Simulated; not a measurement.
# Ru4Ce2Sn4, PBE: a self-consistent calculation at fixed positions

Program: an electronic-structure code (development build), plane waves with its own PAW datasets. The cell is a known structure type with other elements put in, then strained and with its atoms displaced. It was generated, and needn't be a real material.

## Input

Lengths are in Å, energies in eV and positions fractional. Keys for the starting density, mixing and convergence are left out.

```yaml
crystal:
  lattice:
    - [4.416025, 0.013285, 0.026711]
    - [0.013285, 4.484475, 0.013376]
    - [0.059633, 0.029863, 9.919118]
  atoms:
    - { symbol: Ru, position: [0.992737, 0.509613, 0.643749] }
    - { symbol: Ru, position: [0.503666, 0.008594, 0.374164] }
    - { symbol: Ce, position: [0.989155, 0.510866, 0.239834] }
    - { symbol: Ce, position: [0.557094, 0.008768, 0.76007] }
    - { symbol: Sn, position: [0.016809, 0.981812, 0.515267] }
    - { symbol: Sn, position: [0.508453, 0.482407, 0.510614] }
    - { symbol: Ru, position: [0.014872, 0.009941, 0.998882] }
    - { symbol: Ru, position: [0.496498, 0.475738, 0.997462] }
    - { symbol: Sn, position: [0.017297, 0.495452, 0.893765] }
    - { symbol: Sn, position: [0.459957, 0.017177, 0.106053] }
kpoints:
  mp_grid: { grid: [4, 4, 2], shift: [0.0, 0.0, 0.5] }
magnetization:
  spin_polarized: false
scf:
  occupations: { method: fermi_dirac }
  lower_state_search: "off"
hamiltonian:
  pseudopotentials: { kind: paw }
  xc: pbe
basis:
  ecutwfc: 420
```

## Result

- Free energy: -60762.4118 eV per cell, -6076.2412 eV per atom (its zero depends on the PAW datasets)
- Energy extrapolated to zero smearing: -60762.1701 eV per cell
- Valence electrons: 144
- k-points at the start of the run: 16
- Spin: not polarised

Electrons near each atom are the smooth valence density's integral over a sphere (radii in Å: Ru 1.40, Ce 1.40, Sn 1.40). The spheres may overlap, only waves up to 11 Å⁻¹ are summed, and the values aren't ionic charges.

| Atom | Electrons |
|---|---|
| Ru 1 | 15.53 |
| Ru 2 | 15.34 |
| Ce 3 | 9.27 |
| Ce 4 | 9.34 |
| Sn 5 | 12.64 |
| Sn 6 | 12.63 |
| Ru 7 | 15.66 |
| Ru 8 | 15.63 |
| Sn 9 | 13.04 |
| Sn 10 | 13.04 |

Long-wave Fourier components of the smooth valence density, as its integral over the cell times exp(-iG·r), in electrons:

| h k l | d, Å | Re | Im |
|---|---|---|---|
| 0 0 1 | 9.918 | 6.15 | 3.65 |
| 0 0 2 | 4.959 | 34.3 | -2.68 |
| 0 1 0 | 4.484 | 0.10 | -3.99 |
| 1 0 0 | 4.416 | 0.60 | -1.81 |
| 0 1 1 | 4.095 | -1.63 | -20.5 |
| 0 1 -1 | 4.077 | -0.23 | 13.1 |
| 1 0 1 | 4.052 | -1.73 | 13.3 |
| 1 0 -1 | 4.016 | 4.26 | -21.5 |
| 0 1 2 | 3.336 | 3.15 | 1.57 |
| 1 0 2 | 3.318 | -4.06 | -10.8 |
| 0 1 -2 | 3.316 | 1.64 | -7.12 |
| 0 0 3 | 3.306 | 11.8 | 2.01 |
| 1 0 -2 | 3.278 | -1.57 | 1.18 |
| 1 1 0 | 3.156 | -9.55 | 3.17 |

This state isn't known to be the ground state.
